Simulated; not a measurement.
# Li4Zn2Sn2Se8, PBE: a self-consistent calculation at fixed positions

Program: an electronic-structure code (development build), plane waves with its own PAW datasets. The cell is strained, with displaced atoms. It was generated, and needn't be a real material.

## Input

Lengths are in Å, energies in eV and positions fractional. Keys for the starting density, mixing and convergence are left out.

```yaml
crystal:
  lattice:
    - [6.716482, 0.100412, 0.042427]
    - [0.105601, 7.218359, 0.133004]
    - [0.045533, 0.157358, 8.08574]
  atoms:
    - { symbol: Li, position: [0.377283, 0.144448, 0.369421] }
    - { symbol: Li, position: [0.880562, 0.846747, 0.856484] }
    - { symbol: Li, position: [0.367555, 0.648173, 0.074434] }
    - { symbol: Li, position: [0.880566, 0.352381, 0.605182] }
    - { symbol: Zn, position: [0.343052, 0.694917, 0.623627] }
    - { symbol: Zn, position: [0.885828, 0.301675, 0.116593] }
    - { symbol: Sn, position: [0.882612, 0.848658, 0.354719] }
    - { symbol: Sn, position: [0.370902, 0.194, 0.845854] }
    - { symbol: Se, position: [0.474433, 0.822225, 0.357966] }
    - { symbol: Se, position: [0.005913, 0.197515, 0.859173] }
    - { symbol: Se, position: [0.483542, 0.332644, 0.617287] }
    - { symbol: Se, position: [0.969933, 0.676087, 0.132877] }
    - { symbol: Se, position: [0.490027, 0.805328, 0.856874] }
    - { symbol: Se, position: [0.990627, 0.188714, 0.361425] }
    - { symbol: Se, position: [0.005598, 0.649321, 0.623005] }
    - { symbol: Se, position: [0.501639, 0.315706, 0.107378] }
kpoints:
  mp_grid: { grid: [3, 3, 3], shift: [0.5, 0.0, 0.0] }
magnetization:
  spin_polarized: false
scf:
  occupations: { method: fermi_dirac }
  lower_state_search: "off"
hamiltonian:
  pseudopotentials: { kind: paw }
  xc: pbe
basis:
  ecutwfc: 420
```

## Result

- Free energy: -63268.2840 eV per cell, -3954.2678 eV per atom (its zero depends on the PAW datasets)
- Energy extrapolated to zero smearing: -63268.2838 eV per cell
- Valence electrons: 192
- k-points at the start of the run: 14
- Spin: not polarised

Electrons near each atom are the smooth valence density's integral over a sphere (radii in Å: Li 1.40, Zn 1.40, Sn 1.40, Se 1.40). The spheres may overlap, only waves up to 11 Å⁻¹ are summed, and the values aren't ionic charges.

| Atom | Electrons |
|---|---|
| Li 1 | 2.84 |
| Li 2 | 2.70 |
| Li 3 | 2.91 |
| Li 4 | 2.96 |
| Zn 5 | 11.43 |
| Zn 6 | 11.38 |
| Sn 7 | 12.33 |
| Sn 8 | 12.52 |
| Se 9 | 15.01 |
| Se 10 | 15.17 |
| Se 11 | 15.28 |
| Se 12 | 15.20 |
| Se 13 | 15.08 |
| Se 14 | 15.16 |
| Se 15 | 15.12 |
| Se 16 | 15.09 |

Long-wave Fourier components of the smooth valence density, as the integral over the cell of the density times exp(-iG·r), in electrons:

| h k l | d, Å | Re | Im |
|---|---|---|---|
| 0 0 1 | 8.081 | -0.42 | 1.63 |
| 0 1 0 | 7.212 | -2.66 | -3.14 |
| 1 0 0 | 6.714 | 2.82 | -4.86 |
| 0 1 1 | 5.484 | 2.11 | -27.2 |
| 0 1 -1 | 5.283 | -3.93 | -14.2 |
| 1 0 1 | 5.193 | 20.6 | -14.2 |
| 1 0 -1 | 5.136 | -23.8 | 23.3 |
| 1 1 0 | 4.987 | -0.53 | -1.16 |
| 1 -1 0 | 4.844 | -2.59 | 2.96 |
| 1 1 1 | 4.311 | -6.01 | -9.48 |
| 1 -1 -1 | 4.187 | 0.93 | -4.02 |
| 1 1 -1 | 4.181 | -6.61 | -4.53 |
| 1 -1 1 | 4.123 | 0.03 | -6.20 |
| 0 0 2 | 4.040 | -10.9 | -0.58 |

This state isn't known to be the ground state.
